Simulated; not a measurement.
# Hf2Rh4, PBE with spin-orbit coupling: a self-consistent calculation at fixed positions

Program: an electronic-structure code (development build), plane waves with its own PAW datasets. The cell is a known structure type with other elements put in, then strained and with its atoms displaced. It was generated, and needn't be a real material.

## Input

Lengths are in Å, energies in eV and positions fractional. Keys for the starting density, mixing and convergence are left out.

```yaml
crystal:
  lattice:
    - [-0.016465, 3.625869, 3.638367]
    - [3.61849, -0.016227, 3.638129]
    - [3.607875, 3.615015, -0.005611]
  atoms:
    - { symbol: Hf, position: [0.991512, 0.0056, 0.011904] }
    - { symbol: Hf, position: [0.239815, 0.247971, 0.248573] }
    - { symbol: Rh, position: [0.629725, 0.617649, 0.632167] }
    - { symbol: Rh, position: [0.131783, 0.618126, 0.633479] }
    - { symbol: Rh, position: [0.631373, 0.629566, 0.132516] }
    - { symbol: Rh, position: [0.608543, 0.116582, 0.640209] }
kpoints:
  mp_grid: { grid: [4, 4, 4], shift: [0.5, 0.5, 0.0] }
magnetization:
  noncollinear: true
  spin_orbit: true
scf:
  occupations: { method: fermi_dirac }
hamiltonian:
  pseudopotentials: { kind: paw_fr }
  xc: pbe
basis:
  ecutwfc: 420
```

## Result

- Free energy: -57102.3615 eV per cell, -9517.0603 eV per atom (its zero depends on the PAW datasets)
- Energy extrapolated to zero smearing: -57102.2674 eV per cell
- Valence electrons: 120
- k-points at the start of the run: 32
- Spin: spinor wavefunctions, with every site's spin moment under 0.01 μB

Electrons near each atom are the smooth valence density's integral over a sphere (radii in Å: Hf 1.40, Rh 1.40). The spheres may overlap, only waves up to 11 Å⁻¹ are summed, and the values aren't ionic charges.

| Atom | Electrons |
|---|---|
| Hf 1 | 23.94 |
| Hf 2 | 23.94 |
| Rh 3 | 16.60 |
| Rh 4 | 16.60 |
| Rh 5 | 16.61 |
| Rh 6 | 16.60 |

Long-wave Fourier components of the smooth valence density, as its integral over the cell times exp(-iG·r), in electrons:

| h k l | d, Å | Re | Im |
|---|---|---|---|
| 1 0 0 | 4.203 | 2.57 | -1.54 |
| 0 1 0 | 4.202 | 2.11 | -2.74 |
| 0 0 1 | 4.186 | 3.49 | -2.15 |
| 1 1 1 | 4.177 | -0.54 | 1.51 |
| 1 1 0 | 3.641 | -2.52 | -1.26 |
| 1 0 1 | 3.628 | 1.48 | -1.90 |
| 0 1 1 | 3.621 | 1.24 | -2.60 |
| 1 -1 0 | 2.573 | 30.9 | 1.68 |
| 0 1 -1 | 2.572 | 30.9 | 0.86 |
| 1 0 -1 | 2.570 | 30.5 | 4.63 |
| 2 1 1 | 2.568 | 30.5 | 3.76 |
| 1 2 1 | 2.566 | 30.6 | -2.54 |
| 1 1 2 | 2.554 | 30.6 | 0.33 |
| 2 1 0 | 2.195 | 24.7 | 22.9 |

This state isn't known to be the ground state.
